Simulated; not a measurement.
# Yb2Ge4Pd4, PBE: a self-consistent calculation at fixed positions

Program: an electronic-structure code (development build), plane waves with its own PAW datasets. The cell matches entry 1540945 of the Crystallography Open Database, at 1.041 times its volume per atom.

## Input

Lengths are in Å, energies in eV and positions fractional. Keys for the starting density, mixing and convergence are left out.

```yaml
crystal:
  lattice:
    - [-2.17073436, 2.17073436, 5.06746209]
    - [4.34146872, -4.34146872, 10.13492417]
    - [2.17073436, 2.17073436, -5.06746209]
  atoms:
    - { symbol: Yb, position: [0.0, 0.0, 0.0] }
    - { symbol: Yb, position: [0.0, 0.5, 0.0] }
    - { symbol: Ge, position: [0.375, 0.1875, 0.0] }
    - { symbol: Ge, position: [0.375, 0.6875, 0.0] }
    - { symbol: Ge, position: [0.625, 0.3125, 0.0] }
    - { symbol: Ge, position: [0.625, 0.8125, 0.0] }
    - { symbol: Pd, position: [0.75, 0.125, 0.5] }
    - { symbol: Pd, position: [0.75, 0.625, 0.5] }
    - { symbol: Pd, position: [0.25, 0.375, 0.5] }
    - { symbol: Pd, position: [0.25, 0.875, 0.5] }
kpoints:
  mp_grid: { grid: [5, 3, 6], shift: [0.5, 0.0, 0.0] }
magnetization:
  spin_polarized: true
scf:
  occupations: { method: fermi_dirac }
hamiltonian:
  pseudopotentials: { kind: paw }
  xc: pbe
basis:
  ecutwfc: 420
```

## Result

- Free energy: -72668.6691 eV per cell, -7266.8669 eV per atom (its zero depends on the PAW datasets)
- Energy extrapolated to zero smearing: -72668.4953 eV per cell
- Valence electrons: 176
- k-points at the start of the run: 46
- Spin: collinear, with every site's spin moment under 0.01 μB

Electrons near each atom are the smooth valence density's integral over a sphere (radii in Å: Yb 1.40, Ge 1.40, Pd 1.40). The spheres may overlap, only waves up to 11 Å⁻¹ are summed, and the values aren't ionic charges.

| Atom | Electrons |
|---|---|
| Yb 1 | 21.96 |
| Yb 2 | 21.96 |
| Ge 3 | 13.15 |
| Ge 4 | 13.15 |
| Ge 5 | 13.15 |
| Ge 6 | 13.15 |
| Pd 7 | 17.45 |
| Pd 8 | 17.45 |
| Pd 9 | 17.45 |
| Pd 10 | 17.45 |

Long-wave Fourier components of the smooth valence density, as its integral over the cell times exp(-iG·r), in electrons:

| h k l | d, Å | Re | Im |
|---|---|---|---|
| 1 2 -1 | 5.067 | -20.3 | 0.00 |
| 1 0 -1 | 3.991 | 6.34 | 0.00 |
| 0 2 -1 | 3.991 | 6.33 | 0.00 |
| 1 0 0 | 3.991 | 6.34 | 0.00 |
| 0 2 0 | 3.991 | 6.34 | 0.00 |
| 0 0 1 | 3.070 | 24.9 | 0.00 |
| 1 -2 0 | 3.070 | 24.9 | 0.00 |
| 2 2 -2 | 2.666 | 55.8 | 0.00 |
| 1 4 -2 | 2.666 | 55.8 | 0.00 |
| 2 2 -1 | 2.666 | 55.8 | 0.00 |
| 1 4 -1 | 2.666 | 55.8 | 0.00 |
| 1 2 -2 | 2.626 | 71.5 | 0.00 |
| 2 0 -1 | 2.626 | 71.5 | 0.00 |
| 0 4 -1 | 2.626 | 71.5 | 0.00 |

This state isn't known to be the ground state.
